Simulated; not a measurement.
# WBr2O2, a composed functional: a self-consistent calculation at fixed positions

Program: an electronic-structure code (development build), plane waves with its own PAW datasets. The cell is a known structure type with other elements put in, at an estimated volume. It was generated, and needn't be a real material.

## Input

Lengths are in Å, energies in eV and positions fractional. Keys for the starting density, mixing and convergence are left out.

```yaml
crystal:
  lattice:
    - [0.0, 3.629579, 0.0]
    - [3.484114, 0.0, 0.0]
    - [1.742057, 1.81479, -7.727949]
  atoms:
    - { symbol: W, position: [0.0, 0.0, 0.0] }
    - { symbol: Br, position: [0.16072, 0.16072, 0.67856] }
    - { symbol: Br, position: [0.83928, 0.83928, 0.32144] }
    - { symbol: O, position: [0.5, 0.0, 0.0] }
    - { symbol: O, position: [0.0, 0.5, 0.0] }
kpoints:
  mp_grid: { grid: [3, 3, 1], shift: [0, 0, 0] }
magnetization:
  spin_polarized: false
scf:
  occupations: { method: fermi_dirac }
hamiltonian:
  pseudopotentials: { kind: paw }
  xc: { preset: r2scan0, exx: 0.372 }
basis:
  ecutwfc: 500
```

## Result

The hybrid ran on the mesh above. Its free energy and density were then corrected to a 5×5×3 mesh, by adding the change that an r2SCAN run showed between the two meshes.

- Free energy: -17112.0892 eV per cell, -3422.4178 eV per atom (its zero depends on the PAW datasets)
- Valence electrons: 40
- k-points at the start of the run: 5
- Spin: not polarised

Electrons near each atom are the smooth valence density's integral over a sphere (radii in Å: W 1.40, Br 1.40, O 0.95). The spheres may overlap, only waves up to 11 Å⁻¹ are summed, and the values aren't ionic charges.

| Atom | Electrons |
|---|---|
| W 1 | 14.18 |
| Br 2 | 6.12 |
| Br 3 | 6.12 |
| O 4 | 6.02 |
| O 5 | 6.17 |

Long-wave Fourier components of the smooth valence density, as the integral over the cell of the density times exp(-iG·r), in electrons:

| h k l | d, Å | Re | Im |
|---|---|---|---|
| 0 0 1 | 7.728 | 18.4 | 0.00 |
| 0 0 2 | 3.864 | 13.6 | 0.00 |
| 1 0 0 | 3.534 | 12.2 | 0.00 |
| 1 0 1 | 3.534 | 12.2 | 0.00 |
| 0 1 0 | 3.399 | 11.7 | 0.00 |
| 0 1 1 | 3.399 | 11.7 | 0.00 |
| 1 0 2 | 2.967 | 1.44 | 0.00 |
| 1 0 -1 | 2.967 | 1.44 | 0.00 |
| 0 1 2 | 2.886 | 1.53 | 0.00 |
| 0 1 -1 | 2.886 | 1.53 | 0.00 |
| 0 0 3 | 2.576 | 17.9 | 0.00 |
| 1 1 1 | 2.514 | 1.52 | 0.00 |
| 1 -1 0 | 2.514 | 1.52 | 0.00 |
| 1 1 0 | 2.390 | -3.60 | 0.00 |

This state isn't known to be the ground state.
